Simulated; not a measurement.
# Ag5Eu, a composed functional: a self-consistent calculation at fixed positions

Program: an electronic-structure code (development build), plane waves with its own PAW datasets. The cell is strained, with displaced atoms. It was generated, and needn't be a real material.

## Input

Lengths are in Å, energies in eV and positions fractional. Keys for the starting density, mixing and convergence are left out.

```yaml
crystal:
  lattice:
    - [5.269616, -0.000431, -0.011538]
    - [-2.635181, 4.750693, -0.084202]
    - [-0.009534, -0.085844, 4.611032]
  atoms:
    - { symbol: Ag, position: [0.324144, 0.68783, 0.978283], spin: 0.0 }
    - { symbol: Ag, position: [0.671717, 0.332211, 0.002446], spin: 0.0 }
    - { symbol: Ag, position: [0.506174, 0.008686, 0.50718], spin: 0.0 }
    - { symbol: Ag, position: [0.497385, 0.520063, 0.498361], spin: 0.0 }
    - { symbol: Ag, position: [0.998298, 0.487848, 0.511142], spin: 0.0 }
    - { symbol: Eu, position: [0.997456, 0.003032, 0.00196], spin: 7.0 }
kpoints:
  mp_grid: { grid: [2, 2, 2], shift: [0, 0, 0] }
magnetization:
  spin_polarized: true
scf:
  occupations: { method: fermi_dirac }
hamiltonian:
  pseudopotentials: { kind: paw }
  xc:
    exchange: hjs_pbesol
    correlation: pbesol
    exx: { coeff: 0.194, omega: 0.172 }
basis:
  ecutwfc: 420
```

## Result

The hybrid ran on the mesh above. Its free energy and density were then corrected to a 4×4×4 mesh, by adding the change that a PBEsol run showed between the two meshes.

- Free energy: -46383.5785 eV per cell, -7730.5964 eV per atom (its zero depends on the PAW datasets)
- Valence electrons: 112
- k-points at the start of the run: 8
- Spin: collinear
- Total spin moment of the cell: about 7.5 μB

Electrons near each atom are the smooth valence density's integral over a sphere (radii in Å: Ag 1.40, Eu 1.40). The spheres may overlap, only waves up to 11 Å⁻¹ are summed, and the values aren't ionic charges. The spin moments are the program's own, from other spheres that don't overlap.

| Atom | Electrons | Spin moment, μB |
|---|---|---|
| Ag 1 | 18.27 | 0.00 |
| Ag 2 | 18.23 | 0.00 |
| Ag 3 | 18.28 | 0.04 |
| Ag 4 | 18.28 | 0.02 |
| Ag 5 | 18.33 | 0.02 |
| Eu 6 | 14.84 | 6.90 |

Long-wave Fourier components of the smooth valence density, as its integral over the cell times exp(-iG·r), in electrons:

| h k l | d, Å | Re | Im |
|---|---|---|---|
| 0 1 0 | 4.748 | -16.7 | 0.55 |
| 0 0 1 | 4.609 | -2.98 | 3.41 |
| 1 -1 0 | 4.608 | -21.8 | 2.06 |
| 1 0 0 | 4.607 | -17.5 | 0.55 |
| 0 1 -1 | 3.371 | 14.1 | 1.43 |
| 1 0 -1 | 3.295 | 9.86 | 0.05 |
| 1 -1 1 | 3.283 | 6.50 | -6.43 |
| 0 1 1 | 3.247 | 10.3 | -0.42 |
| 1 -1 -1 | 3.235 | 9.58 | -0.62 |
| 1 0 1 | 3.223 | 13.2 | -0.70 |
| 1 -2 0 | 2.714 | 20.2 | -1.90 |
| 1 1 0 | 2.713 | 20.5 | -2.39 |
| 2 -1 0 | 2.635 | 19.8 | 1.00 |
| 0 2 0 | 2.374 | 25.4 | -0.82 |

This state isn't known to be the ground state.
